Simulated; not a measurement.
# Si2Pt2Th, PBE: a self-consistent calculation at fixed positions

Program: an electronic-structure code (development build), plane waves with its own PAW datasets. The cell is strained, with displaced atoms. It was generated, and needn't be a real material.

## Input

Lengths are in Å, energies in eV and positions fractional. Keys for the starting density, mixing and convergence are left out.

```yaml
crystal:
  lattice:
    - [-0.031198, 4.230685, 0.006448]
    - [4.212465, -0.031198, 0.03913]
    - [2.045644, 2.092329, -4.859965]
  atoms:
    - { symbol: Si, position: [0.364891, 0.385062, 0.274351] }
    - { symbol: Si, position: [0.572518, 0.579851, 0.810156] }
    - { symbol: Pt, position: [0.776107, 0.19736, 0.463545] }
    - { symbol: Pt, position: [0.245396, 0.731189, 0.50678] }
    - { symbol: Th, position: [0.95733, 0.076588, 0.970973] }
kpoints:
  mp_grid: { grid: [5, 5, 4], shift: [0.5, 0.0, 0.5] }
magnetization:
  spin_polarized: false
scf:
  occupations: { method: fermi_dirac }
  lower_state_search: "off"
hamiltonian:
  pseudopotentials: { kind: paw }
  xc: pbe
basis:
  ecutwfc: 420
```

## Result

- Free energy: -39555.0596 eV per cell, -7911.0119 eV per atom (its zero depends on the PAW datasets)
- Energy extrapolated to zero smearing: -39555.0204 eV per cell
- Valence electrons: 56
- k-points at the start of the run: 50
- Spin: not polarised

Electrons near each atom are the smooth valence density's integral over a sphere (radii in Å: Si 1.40, Pt 1.40, Th 1.40). The spheres may overlap, only waves up to 11 Å⁻¹ are summed, and the values aren't ionic charges.

| Atom | Electrons |
|---|---|
| Si 1 | 4.30 |
| Si 2 | 3.77 |
| Pt 3 | 17.33 |
| Pt 4 | 17.33 |
| Th 5 | 8.66 |

Long-wave Fourier components of the smooth valence density, as its integral over the cell times exp(-iG·r), in electrons:

| h k l | d, Å | Re | Im |
|---|---|---|---|
| 0 0 1 | 4.882 | -21.0 | -1.51 |
| 0 1 0 | 3.893 | 4.80 | -2.51 |
| 1 0 0 | 3.886 | 5.25 | 0.84 |
| 1 0 1 | 3.877 | 3.69 | 2.79 |
| 0 1 1 | 3.841 | -2.86 | -3.36 |
| 1 -1 0 | 3.007 | -15.5 | 9.01 |
| 1 1 1 | 2.963 | -14.9 | -5.35 |
| 0 1 -1 | 2.599 | 3.22 | -1.37 |
| 1 0 -1 | 2.584 | -1.09 | 1.19 |
| 1 0 2 | 2.576 | -0.45 | 0.91 |
| 1 -1 1 | 2.573 | 19.8 | -1.67 |
| 0 1 2 | 2.553 | 9.39 | 2.09 |
| 1 1 0 | 2.550 | 20.9 | 2.46 |
| 1 -1 -1 | 2.548 | 18.1 | -5.14 |

This state isn't known to be the ground state.
